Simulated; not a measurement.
# Ca4C6Li2H2, r2SCAN: a self-consistent calculation at fixed positions

Program: an electronic-structure code (development build), plane waves with its own PAW datasets. The cell is a slab in vacuum. It was generated, and needn't be a real material.

## Input

Lengths are in Å, energies in eV and positions fractional. Keys for the starting density, mixing and convergence are left out.

```yaml
crystal:
  lattice:
    - [6.738062, 0.0, 0.0]
    - [-0.126127, -14.008958, 0.0]
    - [0.0, 0.0, 12.211624]
  atoms:
    - { symbol: Ca, position: [0.686651, 0.466768, 0.000438] }
    - { symbol: Ca, position: [0.185105, 0.53123, 0.002351] }
    - { symbol: Ca, position: [0.298868, 0.305926, 0.066097] }
    - { symbol: Ca, position: [0.819859, 0.239166, 0.082277] }
    - { symbol: C, position: [0.13216, 0.722814, 0.089914] }
    - { symbol: C, position: [0.643139, 0.829942, 0.047684] }
    - { symbol: C, position: [0.860047, 0.597867, 0.134226] }
    - { symbol: C, position: [0.369507, 0.937117, 0.014825] }
    - { symbol: C, position: [0.498458, 0.888617, 0.034551] }
    - { symbol: C, position: [0.010949, 0.654688, 0.103404] }
    - { symbol: Li, position: [0.024637, 0.886179, 0.032071] }
    - { symbol: Li, position: [0.501841, 0.658788, 0.113046] }
    - { symbol: H, position: [0.000445, 0.385301, 0.038121] }
    - { symbol: H, position: [0.50692, 0.155376, 0.102765] }
kpoints:
  mp_grid: { grid: [3, 2, 1], shift: [0.5, 0.5, 0.0] }
magnetization:
  spin_polarized: false
scf:
  occupations: { method: fermi_dirac }
  lower_state_search: "off"
hamiltonian:
  pseudopotentials: { kind: paw }
  xc: r2scan
basis:
  ecutwfc: 500
```

## Result

- Free energy: -9222.6637 eV per cell, -658.7617 eV per atom (its zero depends on the PAW datasets)
- Energy extrapolated to zero smearing: -9222.4671 eV per cell
- Valence electrons: 72
- k-points at the start of the run: 3
- Spin: not polarised

Electrons near each atom are the smooth valence density's integral over a sphere (radii in Å: Ca 1.40, C 1.06, Li 1.40, H 0.66). The spheres may overlap, only waves up to 11 Å⁻¹ are summed, and the values aren't ionic charges.

| Atom | Electrons |
|---|---|
| Ca 1 | 8.38 |
| Ca 2 | 8.44 |
| Ca 3 | 8.36 |
| Ca 4 | 8.33 |
| C 5 | 4.06 |
| C 6 | 3.88 |
| C 7 | 3.89 |
| C 8 | 4.33 |
| C 9 | 5.14 |
| C 10 | 4.77 |
| Li 11 | 2.30 |
| Li 12 | 2.35 |
| H 13 | 0.65 |
| H 14 | 0.59 |

Long-wave Fourier components of the smooth valence density, as its integral over the cell times exp(-iG·r), in electrons:

| h k l | d, Å | Re | Im |
|---|---|---|---|
| 0 1 0 | 14.009 | -18.4 | 1.17 |
| 0 0 1 | 12.212 | 63.0 | -21.9 |
| 0 1 1 | 9.205 | -15.2 | 4.73 |
| 0 1 -1 | 9.205 | -16.4 | -3.56 |
| 0 2 0 | 7.005 | -2.49 | 5.98 |
| 1 0 0 | 6.738 | 0.80 | -0.83 |
| 0 0 2 | 6.106 | 42.1 | -33.0 |
| 1 -1 0 | 6.093 | -10.7 | -1.79 |
| 0 2 1 | 6.076 | -3.32 | 16.9 |
| 0 2 -1 | 6.076 | 3.03 | -1.07 |
| 1 1 0 | 6.051 | -4.44 | 1.34 |
| 1 0 1 | 5.899 | 1.10 | -4.56 |
| 1 0 -1 | 5.899 | -1.96 | 1.12 |
| 0 1 2 | 5.597 | -10.1 | 4.55 |

This state isn't known to be the ground state.
